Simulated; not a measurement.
# Cu2Si2Sm2, r2SCAN: a self-consistent calculation at fixed positions

Program: an electronic-structure code (development build), plane waves with its own PAW datasets. The cell is strained, with displaced atoms. It was generated, and needn't be a real material.

## Input

Lengths are in Å, energies in eV and positions fractional. Keys for the starting density, mixing and convergence are left out.

```yaml
crystal:
  lattice:
    - [4.205653, -0.048429, 0.115273]
    - [-2.144768, 3.458551, -0.112465]
    - [0.211237, -0.116016, 8.057891]
  atoms:
    - { symbol: Cu, position: [0.315248, 0.65395, 0.252477] }
    - { symbol: Cu, position: [0.684996, 0.318574, 0.749938] }
    - { symbol: Si, position: [0.349117, 0.686769, 0.762208] }
    - { symbol: Si, position: [0.6683, 0.335845, 0.243559] }
    - { symbol: Sm, position: [0.017847, 0.018009, 0.996148] }
    - { symbol: Sm, position: [0.000877, 0.006893, 0.48928] }
kpoints:
  mp_grid: { grid: [5, 5, 3], shift: [0.5, 0.0, 0.5] }
magnetization:
  spin_polarized: false
scf:
  occupations: { method: fermi_dirac }
  lower_state_search: standard
hamiltonian:
  pseudopotentials: { kind: paw }
  xc: r2scan
basis:
  ecutwfc: 500
```

## Result

- Free energy: -31050.2067 eV per cell, -5175.0344 eV per atom (its zero depends on the PAW datasets)
- Energy extrapolated to zero smearing: -31050.0178 eV per cell
- Valence electrons: 78
- k-points at the start of the run: 38
- Spin: not polarised

Electrons near each atom are the smooth valence density's integral over a sphere (radii in Å: Cu 1.40, Si 1.40, Sm 1.40). The spheres may overlap, only waves up to 11 Å⁻¹ are summed, and the values aren't ionic charges.

| Atom | Electrons |
|---|---|
| Cu 1 | 18.86 |
| Cu 2 | 18.86 |
| Si 3 | 3.59 |
| Si 4 | 3.54 |
| Sm 5 | 13.69 |
| Sm 6 | 13.68 |

Long-wave Fourier components of the smooth valence density, as the integral over the cell of the density times exp(-iG·r), in electrons:

| h k l | d, Å | Re | Im |
|---|---|---|---|
| 0 0 1 | 8.046 | 0.15 | -0.62 |
| 0 0 2 | 4.023 | -14.8 | 2.69 |
| 1 -1 0 | 3.619 | -0.31 | 2.01 |
| 1 0 0 | 3.547 | 5.72 | -1.07 |
| 0 1 0 | 3.433 | 2.84 | -2.75 |
| 1 -1 1 | 3.379 | 21.8 | -3.10 |
| 1 0 1 | 3.282 | -25.4 | -1.36 |
| 1 -1 -1 | 3.228 | -21.6 | 2.06 |
| 1 0 -1 | 3.211 | 25.2 | -0.30 |
| 0 1 -1 | 3.191 | -23.5 | -2.83 |
| 0 1 1 | 3.124 | 23.5 | 1.27 |
| 1 -1 2 | 2.777 | 33.0 | 0.06 |
| 1 0 2 | 2.701 | 27.8 | 0.24 |
| 0 0 3 | 2.682 | 0.57 | -0.99 |

This state isn't known to be the ground state. Spin polarisation was switched off, and a magnetic state may lie much lower.
